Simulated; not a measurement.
# Sr2Br4O8, r2SCAN: a self-consistent calculation at fixed positions

Program: an electronic-structure code (development build), plane waves with its own PAW datasets. The cell is a known structure type with other elements put in, at an estimated volume. It was generated, and needn't be a real material.

## Input

Lengths are in Å, energies in eV and positions fractional. Keys for the starting density, mixing and convergence are left out.

```yaml
crystal:
  lattice:
    - [6.197587, 0.0, 0.0]
    - [3.098794, -6.608055, 0.0]
    - [0.0, 0.0, -6.196344]
  atoms:
    - { symbol: Sr, position: [0.25, 0.5, 0.75] }
    - { symbol: Sr, position: [0.75, 0.5, 0.25] }
    - { symbol: Br, position: [0.5746, 0.8508, 0.75] }
    - { symbol: Br, position: [0.9254, 0.1492, 0.75] }
    - { symbol: Br, position: [0.4254, 0.1492, 0.25] }
    - { symbol: Br, position: [0.0746, 0.8508, 0.25] }
    - { symbol: O, position: [0.489, 0.7106, 0.8995] }
    - { symbol: O, position: [0.011, 0.2894, 0.8995] }
    - { symbol: O, position: [0.6996, 0.2894, 0.6005] }
    - { symbol: O, position: [0.8004, 0.7106, 0.6005] }
    - { symbol: O, position: [0.511, 0.2894, 0.1005] }
    - { symbol: O, position: [0.989, 0.7106, 0.1005] }
    - { symbol: O, position: [0.3004, 0.7106, 0.3995] }
    - { symbol: O, position: [0.1996, 0.2894, 0.3995] }
kpoints:
  mp_grid: { grid: [3, 3, 3], shift: [0.0, 0.0, 0.0] }
magnetization:
  spin_polarized: false
scf:
  occupations: { method: cold, width: 0.271 }
  lower_state_search: "off"
hamiltonian:
  pseudopotentials: { kind: paw }
  xc: r2scan
basis:
  ecutwfc: 500
```

## Result

- Free energy: -22819.6489 eV per cell, -1629.9749 eV per atom (its zero depends on the PAW datasets)
- Energy extrapolated to zero smearing: -22819.6489 eV per cell
- Valence electrons: 96
- k-points at the start of the run: 8
- Spin: not polarised

Electrons near each atom are the smooth valence density's integral over a sphere (radii in Å: Sr 1.40, Br 1.40, O 0.95). The spheres may overlap, only waves up to 11 Å⁻¹ are summed, and the values aren't ionic charges.

| Atom | Electrons |
|---|---|
| Sr 1 | 7.94 |
| Sr 2 | 7.94 |
| Br 3 | 7.74 |
| Br 4 | 7.74 |
| Br 5 | 7.74 |
| Br 6 | 7.74 |
| O 7 | 5.82 |
| O 8 | 5.82 |
| O 9 | 5.82 |
| O 10 | 5.82 |
| O 11 | 5.82 |
| O 12 | 5.82 |
| O 13 | 5.82 |
| O 14 | 5.82 |

Long-wave Fourier components of the smooth valence density, as its integral over the cell times exp(-iG·r), in electrons:

| h k l | d, Å | Re | Im |
|---|---|---|---|
| 0 1 0 | 6.608 | -14.0 | 0.00 |
| 1 0 1 | 4.159 | -5.64 | 0.00 |
| 1 0 -1 | 4.159 | 5.64 | 0.00 |
| 1 1 1 | 4.159 | 5.64 | 0.00 |
| 1 1 -1 | 4.159 | -5.64 | 0.00 |
| 0 2 0 | 3.304 | -26.3 | 0.00 |
| 1 -1 1 | 3.107 | -25.5 | 0.00 |
| 1 -1 -1 | 3.107 | 25.5 | 0.00 |
| 1 2 1 | 3.107 | 25.5 | 0.00 |
| 1 2 -1 | 3.107 | -25.5 | 0.00 |
| 2 1 0 | 3.099 | 6.63 | 0.00 |
| 0 0 2 | 3.098 | -9.30 | 0.00 |
| 2 0 0 | 2.806 | 0.03 | 0.00 |
| 2 2 0 | 2.806 | 0.03 | 0.00 |

This state isn't known to be the ground state.
